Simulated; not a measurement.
# PbCu6O8, PBE: a self-consistent calculation at fixed positions

Program: an electronic-structure code (development build), plane waves with its own PAW datasets. The cell matches entry 9007698 of the Crystallography Open Database, at 1.042 times its volume per atom.

## Input

Lengths are in Å, energies in eV and positions fractional. Keys for the starting density, mixing and convergence are left out.

```yaml
crystal:
  lattice:
    - [0.0, 4.37071155, 4.37071155]
    - [4.37071155, 0.0, 4.37071155]
    - [4.37071155, 4.37071155, 0.0]
  atoms:
    - { symbol: Pb, position: [0.0, 0.0, 0.0] }
    - { symbol: Cu, position: [0.5, 0.0, 0.0], spin: 1.0 }
    - { symbol: Cu, position: [0.5, 0.0, 0.5], spin: 1.0 }
    - { symbol: Cu, position: [0.0, 0.5, 0.5], spin: 1.0 }
    - { symbol: Cu, position: [0.0, 0.5, 0.0], spin: 1.0 }
    - { symbol: Cu, position: [0.5, 0.5, 0.0], spin: 1.0 }
    - { symbol: Cu, position: [0.0, 0.0, 0.5], spin: 1.0 }
    - { symbol: O, position: [0.25, 0.25, 0.25] }
    - { symbol: O, position: [0.75, 0.75, 0.75] }
    - { symbol: O, position: [0.748, 0.252, 0.252] }
    - { symbol: O, position: [0.252, 0.748, 0.252] }
    - { symbol: O, position: [0.252, 0.748, 0.748] }
    - { symbol: O, position: [0.748, 0.252, 0.748] }
    - { symbol: O, position: [0.252, 0.252, 0.748] }
    - { symbol: O, position: [0.748, 0.748, 0.252] }
kpoints:
  mp_grid: { grid: [4, 4, 4], shift: [0.0, 0.0, 0.0] }
magnetization:
  spin_polarized: true
scf:
  occupations: { method: fermi_dirac }
hamiltonian:
  pseudopotentials: { kind: paw }
  xc: pbe
basis:
  ecutwfc: 420
```

## Result

- Free energy: -56182.9166 eV per cell, -3745.5278 eV per atom (its zero depends on the PAW datasets)
- Energy extrapolated to zero smearing: -56182.7617 eV per cell
- Valence electrons: 176
- k-points at the start of the run: 8
- Spin: collinear, with every site's spin moment under 0.01 μB

Electrons near each atom are the smooth valence density's integral over a sphere (radii in Å: Pb 1.40, Cu 1.40, O 0.95). The spheres may overlap, only waves up to 11 Å⁻¹ are summed, and the values aren't ionic charges.

| Atom | Electrons |
|---|---|
| Pb 1 | 12.26 |
| Cu 2 | 18.39 |
| Cu 3 | 18.39 |
| Cu 4 | 18.39 |
| Cu 5 | 18.39 |
| Cu 6 | 18.39 |
| Cu 7 | 18.39 |
| O 8 | 5.61 |
| O 9 | 5.61 |
| O 10 | 5.62 |
| O 11 | 5.62 |
| O 12 | 5.62 |
| O 13 | 5.62 |
| O 14 | 5.62 |
| O 15 | 5.62 |

Long-wave Fourier components of the smooth valence density, as its integral over the cell times exp(-iG·r), in electrons:

| h k l | d, Å | Re | Im |
|---|---|---|---|
| 0 0 1 | 5.047 | 10.2 | 0.00 |
| 0 1 0 | 5.047 | 10.2 | 0.00 |
| 1 0 0 | 5.047 | 10.2 | 0.00 |
| 1 1 1 | 5.047 | 10.2 | 0.00 |
| 0 1 1 | 4.371 | -22.8 | 0.00 |
| 1 0 1 | 4.371 | -22.8 | 0.00 |
| 1 1 0 | 4.371 | -22.8 | 0.00 |
| 0 1 -1 | 3.091 | -21.6 | 0.00 |
| 1 0 -1 | 3.091 | -21.6 | 0.00 |
| 1 1 2 | 3.091 | -21.6 | 0.00 |
| 1 2 1 | 3.091 | -21.6 | 0.00 |
| 1 -1 0 | 3.091 | -21.6 | 0.00 |
| 2 1 1 | 3.091 | -21.6 | 0.00 |
| 0 1 2 | 2.636 | 6.53 | 0.00 |

This state isn't known to be the ground state.
